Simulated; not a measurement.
# Ce4Pd4Ge4, PBE: a self-consistent calculation at fixed positions

Program: an electronic-structure code (development build), plane waves with its own PAW datasets. The cell is a known structure type with other elements put in, then strained and with its atoms displaced. It was generated, and needn't be a real material.

## Input

Lengths are in Å, energies in eV and positions fractional. Keys for the starting density, mixing and convergence are left out.

```yaml
crystal:
  lattice:
    - [7.235525, 0.032983, 0.199214]
    - [0.034862, 7.647415, -0.129335]
    - [0.12437, -0.076393, 4.69483]
  atoms:
    - { symbol: Ce, position: [0.506257, 0.197697, 0.757264] }
    - { symbol: Ce, position: [0.516525, 0.789815, 0.2676] }
    - { symbol: Ce, position: [0.01323, 0.701046, 0.241302] }
    - { symbol: Ce, position: [0.99516, 0.299496, 0.776533] }
    - { symbol: Pd, position: [0.705441, 0.577503, 0.760481] }
    - { symbol: Pd, position: [0.308274, 0.414653, 0.242394] }
    - { symbol: Pd, position: [0.806094, 0.089002, 0.239737] }
    - { symbol: Pd, position: [0.202516, 0.913044, 0.733545] }
    - { symbol: Ge, position: [0.80488, 0.907576, 0.743894] }
    - { symbol: Ge, position: [0.192581, 0.079611, 0.276256] }
    - { symbol: Ge, position: [0.685684, 0.41342, 0.244297] }
    - { symbol: Ge, position: [0.302434, 0.600507, 0.75839] }
kpoints:
  mp_grid: { grid: [3, 3, 4], shift: [0.5, 0.0, 0.5] }
magnetization:
  spin_polarized: false
scf:
  occupations: { method: fermi_dirac }
  lower_state_search: "off"
hamiltonian:
  pseudopotentials: { kind: paw }
  xc: pbe
basis:
  ecutwfc: 420
```

## Result

- Free energy: -71384.0611 eV per cell, -5948.6718 eV per atom (its zero depends on the PAW datasets)
- Energy extrapolated to zero smearing: -71383.6905 eV per cell
- Valence electrons: 176
- k-points at the start of the run: 18
- Spin: not polarised

Electrons near each atom are the smooth valence density's integral over a sphere (radii in Å: Ce 1.40, Pd 1.40, Ge 1.40). The spheres may overlap, only waves up to 11 Å⁻¹ are summed, and the values aren't ionic charges.

| Atom | Electrons |
|---|---|
| Ce 1 | 9.30 |
| Ce 2 | 9.34 |
| Ce 3 | 9.33 |
| Ce 4 | 9.33 |
| Pd 5 | 17.34 |
| Pd 6 | 17.27 |
| Pd 7 | 17.30 |
| Pd 8 | 17.37 |
| Ge 9 | 12.98 |
| Ge 10 | 12.97 |
| Ge 11 | 13.02 |
| Ge 12 | 13.02 |

Long-wave Fourier components of the smooth valence density, as the integral over the cell of the density times exp(-iG·r), in electrons:

| h k l | d, Å | Re | Im |
|---|---|---|---|
| 0 1 0 | 7.644 | -0.42 | 1.19 |
| 1 0 0 | 7.227 | -0.23 | 0.79 |
| 1 1 0 | 5.279 | 23.8 | -0.73 |
| 1 -1 0 | 5.224 | 19.2 | -1.81 |
| 0 0 1 | 4.688 | 0.99 | 0.01 |
| 0 1 -1 | 4.057 | 21.3 | -2.60 |
| 1 0 1 | 4.034 | -0.22 | 4.53 |
| 0 1 1 | 3.938 | -31.8 | -1.61 |
| 1 0 -1 | 3.839 | 0.51 | 2.54 |
| 0 2 0 | 3.822 | 24.0 | -0.18 |
| 2 0 0 | 3.614 | -50.5 | -0.84 |
| 1 -1 1 | 3.602 | 8.63 | -1.19 |
| 1 1 1 | 3.534 | 9.92 | 0.89 |
| 1 1 -1 | 3.477 | -9.18 | 4.81 |

This state isn't known to be the ground state. Spin polarisation was switched off, and a magnetic state may lie much lower.
